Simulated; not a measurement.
# Ni4O4, r2SCAN: a self-consistent calculation at fixed positions

Program: an electronic-structure code (development build), plane waves with its own PAW datasets. The cell is strained, with displaced atoms. It was generated, and needn't be a real material.

## Input

Lengths are in Å, energies in eV and positions fractional. Keys for the starting density, mixing and convergence are left out.

```yaml
crystal:
  lattice:
    - [4.357567, 0.843892, 2.373516]
    - [-1.449092, 0.83874, 2.369028]
    - [1.449775, -4.189766, 2.368054]
  atoms:
    - { symbol: Ni, position: [0.98896, 0.970801, 0.96926] }
    - { symbol: Ni, position: [0.001034, 0.507379, 0.511043] }
    - { symbol: Ni, position: [0.486439, 0.471217, 0.005646] }
    - { symbol: Ni, position: [0.503039, 0.986493, 0.480328] }
    - { symbol: O, position: [0.234874, 0.017343, 0.28892] }
    - { symbol: O, position: [0.272629, 0.491714, 0.730456] }
    - { symbol: O, position: [0.781005, 0.456445, 0.220946] }
    - { symbol: O, position: [0.758725, 0.985619, 0.761797] }
kpoints:
  mp_grid: { grid: [4, 6, 4], shift: [0.5, 0.0, 0.0] }
magnetization:
  spin_polarized: false
scf:
  occupations: { method: fermi_dirac }
  lower_state_search: "off"
hamiltonian:
  pseudopotentials: { kind: paw }
  xc: r2scan
basis:
  ecutwfc: 500
```

## Result

- Free energy: -25649.7210 eV per cell, -3206.2151 eV per atom (its zero depends on the PAW datasets)
- Energy extrapolated to zero smearing: -25649.6126 eV per cell
- Valence electrons: 96
- k-points at the start of the run: 48
- Spin: not polarised

Electrons near each atom are the smooth valence density's integral over a sphere (radii in Å: Ni 1.38, O 0.95). The spheres may overlap, only waves up to 11 Å⁻¹ are summed, and the values aren't ionic charges.

| Atom | Electrons |
|---|---|
| Ni 1 | 18.27 |
| Ni 2 | 18.14 |
| Ni 3 | 17.79 |
| Ni 4 | 17.99 |
| O 5 | 5.73 |
| O 6 | 5.71 |
| O 7 | 5.70 |
| O 8 | 5.75 |

Long-wave Fourier components of the smooth valence density, as its integral over the cell times exp(-iG·r), in electrons:

| h k l | d, Å | Re | Im |
|---|---|---|---|
| 1 0 0 | 4.748 | 1.08 | -0.08 |
| 0 0 1 | 4.741 | -0.72 | 1.79 |
| 1 0 1 | 4.105 | -0.45 | 7.20 |
| 1 0 -1 | 2.907 | 0.07 | -1.71 |
| 0 1 0 | 2.901 | 0.06 | 0.29 |
| 2 0 1 | 2.477 | -1.00 | 5.64 |
| 1 1 0 | 2.477 | -0.33 | 6.12 |
| 0 1 -1 | 2.475 | 0.98 | -1.97 |
| 1 0 2 | 2.475 | -0.15 | 0.49 |
| 1 -1 0 | 2.474 | 0.28 | -1.40 |
| 0 1 1 | 2.474 | -2.95 | -1.32 |
| 2 0 0 | 2.374 | 33.3 | 5.24 |
| 0 0 2 | 2.370 | 32.4 | 5.00 |
| 1 1 1 | 2.370 | 31.5 | 8.70 |

This state isn't known to be the ground state.
